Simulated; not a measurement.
# Cs2I6Dy2, a composed functional: a self-consistent calculation at fixed positions

Program: an electronic-structure code (development build), plane waves with its own PAW datasets. The cell is a known structure type with other elements put in, then strained and with its atoms displaced. It was generated, and needn't be a real material.

## Input

Lengths are in Å, energies in eV and positions fractional. Keys for the starting density, mixing and convergence are left out.

```yaml
crystal:
  lattice:
    - [4.166327, 7.297081, -0.007722]
    - [-4.143945, 7.284159, -0.002569]
    - [-0.004297, -0.004954, 6.924235]
  atoms:
    - { symbol: Cs, position: [0.326787, 0.341339, 0.251465] }
    - { symbol: Cs, position: [0.654375, 0.676401, 0.741874] }
    - { symbol: I, position: [0.178856, 0.650789, 0.75095] }
    - { symbol: I, position: [0.350613, 0.826603, 0.239454] }
    - { symbol: I, position: [0.169149, 0.175224, 0.759541] }
    - { symbol: I, position: [0.858212, 0.316965, 0.260339] }
    - { symbol: I, position: [0.677471, 0.158813, 0.76195] }
    - { symbol: I, position: [0.846065, 0.822002, 0.238868] }
    - { symbol: Dy, position: [0.010723, 0.002179, 0.983753] }
    - { symbol: Dy, position: [0.004408, 0.995301, 0.5048] }
kpoints:
  mp_grid: { grid: [3, 3, 3], shift: [0.0, 0.5, 0.5] }
magnetization:
  spin_polarized: false
scf:
  occupations: { method: fermi_dirac }
  lower_state_search: standard
hamiltonian:
  pseudopotentials: { kind: paw }
  xc: { exchange: r2scan, correlation: pbe }
basis:
  ecutwfc: 500
```

## Result

- Free energy: -77777.3465 eV per cell, -7777.7346 eV per atom (its zero depends on the PAW datasets)
- Energy extrapolated to zero smearing: -77776.9900 eV per cell
- Valence electrons: 160
- k-points at the start of the run: 14
- Spin: not polarised

Electrons near each atom are the smooth valence density's integral over a sphere (radii in Å: Cs 1.40, I 1.40, Dy 1.40). The spheres may overlap, only waves up to 11 Å⁻¹ are summed, and the values aren't ionic charges.

| Atom | Electrons |
|---|---|
| Cs 1 | 6.67 |
| Cs 2 | 6.67 |
| I 3 | 15.19 |
| I 4 | 15.18 |
| I 5 | 15.20 |
| I 6 | 15.22 |
| I 7 | 15.21 |
| I 8 | 15.18 |
| Dy 9 | 18.01 |
| Dy 10 | 17.97 |

Long-wave Fourier components of the smooth valence density, as its integral over the cell times exp(-iG·r), in electrons:

| h k l | d, Å | Re | Im |
|---|---|---|---|
| 1 1 0 | 7.291 | 42.1 | -1.67 |
| 1 0 0 | 7.230 | 45.5 | -3.45 |
| 0 1 0 | 7.210 | 43.0 | -0.02 |
| 0 0 1 | 6.924 | 2.74 | 2.36 |
| 1 1 -1 | 5.024 | 14.8 | -2.78 |
| 1 1 1 | 5.017 | -15.5 | 2.69 |
| 1 0 -1 | 5.005 | -14.0 | -1.24 |
| 1 0 1 | 4.996 | 13.0 | -1.47 |
| 0 1 1 | 4.995 | 17.1 | 1.66 |
| 0 1 -1 | 4.993 | -12.7 | -1.58 |
| 2 1 0 | 4.201 | 14.7 | 0.17 |
| 1 2 0 | 4.190 | 14.9 | -2.85 |
| 1 -1 0 | 4.155 | 15.3 | 6.93 |
| 2 2 0 | 3.645 | -12.3 | 0.00 |

This state isn't known to be the ground state.
